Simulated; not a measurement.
# Nd2NO3Al, PBE: a self-consistent calculation at fixed positions

Program: an electronic-structure code (development build), plane waves with its own PAW datasets. The cell is strained, with displaced atoms. It was generated, and needn't be a real material.

## Input

Lengths are in Å, energies in eV and positions fractional. Keys for the starting density, mixing and convergence are left out.

```yaml
crystal:
  lattice:
    - [-0.027807, 3.693079, -0.063819]
    - [3.86939, -0.027807, 0.058785]
    - [1.821378, 1.940565, -6.286218]
  atoms:
    - { symbol: Nd, position: [0.639826, 0.634523, 0.711417] }
    - { symbol: "N", position: [0.059408, 0.174394, 0.672893] }
    - { symbol: O, position: [0.54505, 0.068195, 0.936522] }
    - { symbol: O, position: [0.043604, 0.543435, 0.00362] }
    - { symbol: Al, position: [0.090395, 0.015293, 0.991656] }
    - { symbol: O, position: [0.74234, 0.83206, 0.344276] }
    - { symbol: Nd, position: [0.39016, 0.415781, 0.287687] }
kpoints:
  mp_grid: { grid: [5, 5, 3], shift: [0.0, 0.5, 0.5] }
magnetization:
  spin_polarized: false
scf:
  occupations: { method: fermi_dirac }
  lower_state_search: "off"
hamiltonian:
  pseudopotentials: { kind: paw }
  xc: pbe
basis:
  ecutwfc: 420
```

## Result

- Free energy: -17290.8645 eV per cell, -2470.1235 eV per atom (its zero depends on the PAW datasets)
- Energy extrapolated to zero smearing: -17290.3248 eV per cell
- Valence electrons: 54
- k-points at the start of the run: 38
- Spin: not polarised

Electrons near each atom are the smooth valence density's integral over a sphere (radii in Å: Nd 1.40, N 1.02, O 0.95, Al 1.40). The spheres may overlap, only waves up to 11 Å⁻¹ are summed, and the values aren't ionic charges.

| Atom | Electrons |
|---|---|
| Nd 1 | 11.68 |
| N 2 | 4.77 |
| O 3 | 5.88 |
| O 4 | 5.79 |
| Al 5 | 4.06 |
| O 6 | 5.66 |
| Nd 7 | 11.62 |

Long-wave Fourier components of the smooth valence density, as its integral over the cell times exp(-iG·r), in electrons:

| h k l | d, Å | Re | Im |
|---|---|---|---|
| 0 0 1 | 6.279 | 2.08 | 1.71 |
| 0 1 0 | 3.729 | -7.69 | 1.95 |
| 0 1 1 | 3.665 | -1.33 | 1.25 |
| 1 0 1 | 3.575 | -3.91 | -0.32 |
| 1 0 0 | 3.509 | -7.01 | 4.02 |
| 0 0 2 | 3.139 | -7.63 | 4.36 |
| 0 1 -1 | 2.885 | 1.18 | -4.11 |
| 1 0 2 | 2.817 | 5.50 | -8.41 |
| 0 1 2 | 2.798 | 4.38 | 2.12 |
| 1 0 -1 | 2.723 | 4.94 | -4.21 |
| 1 -1 0 | 2.689 | 9.07 | 4.25 |
| 1 1 1 | 2.652 | 9.09 | 4.52 |
| 1 -1 1 | 2.514 | -11.5 | -5.16 |
| 1 1 2 | 2.446 | -14.9 | 0.55 |

This state isn't known to be the ground state.
